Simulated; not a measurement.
# N4S4C4Eu2, PBE: a self-consistent calculation at fixed positions

Program: an electronic-structure code (development build), plane waves with its own PAW datasets. The cell is disordered. It was generated, and needn't be a real material.

## Input

Lengths are in Å, energies in eV and positions fractional. Keys for the starting density, mixing and convergence are left out.

```yaml
crystal:
  lattice:
    - [4.751228, 4.65717, 1.160241]
    - [-2.816785, 5.443949, 0.945319]
    - [-0.210287, -1.5376, 6.485792]
  atoms:
    - { symbol: "N", position: [0.250517, 0.494209, 0.033644] }
    - { symbol: "N", position: [0.796723, 0.359559, 0.806176] }
    - { symbol: "N", position: [0.663958, 0.993417, 0.082789] }
    - { symbol: "N", position: [0.310113, 0.731122, 0.534096] }
    - { symbol: S, position: [0.996789, 0.777, 0.348452] }
    - { symbol: S, position: [0.532006, 0.073948, 0.41618] }
    - { symbol: S, position: [0.200499, 0.392364, 0.692474] }
    - { symbol: S, position: [0.90146, 0.702599, 0.883001] }
    - { symbol: C, position: [0.523045, 0.262816, 0.877208] }
    - { symbol: C, position: [0.88107, 0.131733, 0.542031] }
    - { symbol: C, position: [0.134221, 0.367283, 0.338274] }
    - { symbol: C, position: [0.573987, 0.708054, 0.73132] }
    - { symbol: Eu, position: [0.21828, 0.993024, 0.006346] }
    - { symbol: Eu, position: [0.665832, 0.496909, 0.24186] }
kpoints:
  mp_grid: { grid: [3, 3, 3], shift: [0.5, 0.5, 0.5] }
magnetization:
  spin_polarized: false
scf:
  occupations: { method: fermi_dirac }
  lower_state_search: "off"
hamiltonian:
  pseudopotentials: { kind: paw }
  xc: pbe
basis:
  ecutwfc: 420
```

## Result

- Free energy: -23636.5390 eV per cell, -1688.3242 eV per atom (its zero depends on the PAW datasets)
- Energy extrapolated to zero smearing: -23635.5549 eV per cell
- Valence electrons: 94
- k-points at the start of the run: 14
- Spin: not polarised

Electrons near each atom are the smooth valence density's integral over a sphere (radii in Å: N 1.02, S 1.32, C 1.06, Eu 1.40). The spheres may overlap, only waves up to 11 Å⁻¹ are summed, and the values aren't ionic charges.

| Atom | Electrons |
|---|---|
| N 1 | 4.29 |
| N 2 | 4.25 |
| N 3 | 4.28 |
| N 4 | 4.22 |
| S 5 | 4.93 |
| S 6 | 4.88 |
| S 7 | 4.90 |
| S 8 | 4.93 |
| C 9 | 3.01 |
| C 10 | 2.97 |
| C 11 | 3.04 |
| C 12 | 2.98 |
| Eu 13 | 14.50 |
| Eu 14 | 14.50 |

Long-wave Fourier components of the smooth valence density, as its integral over the cell times exp(-iG·r), in electrons:

| h k l | d, Å | Re | Im |
|---|---|---|---|
| 0 0 1 | 6.664 | 12.4 | -7.75 |
| 1 0 0 | 6.416 | -3.21 | -1.14 |
| 0 1 0 | 5.888 | -4.57 | 0.40 |
| 1 1 0 | 5.225 | 4.19 | -8.91 |
| 1 0 -1 | 4.626 | -6.49 | -10.1 |
| 1 0 1 | 4.618 | 7.07 | -1.61 |
| 0 1 -1 | 4.496 | 4.76 | -4.19 |
| 0 1 1 | 4.333 | 8.35 | 2.67 |
| 1 1 -1 | 4.182 | 1.62 | -2.97 |
| 1 1 1 | 4.044 | -4.56 | -9.00 |
| 1 -1 0 | 3.790 | 0.21 | -13.3 |
| 0 0 2 | 3.332 | 2.97 | 3.55 |
| 1 -1 1 | 3.327 | -3.99 | -17.1 |
| 2 1 0 | 3.279 | -0.19 | 6.17 |

This state isn't known to be the ground state.
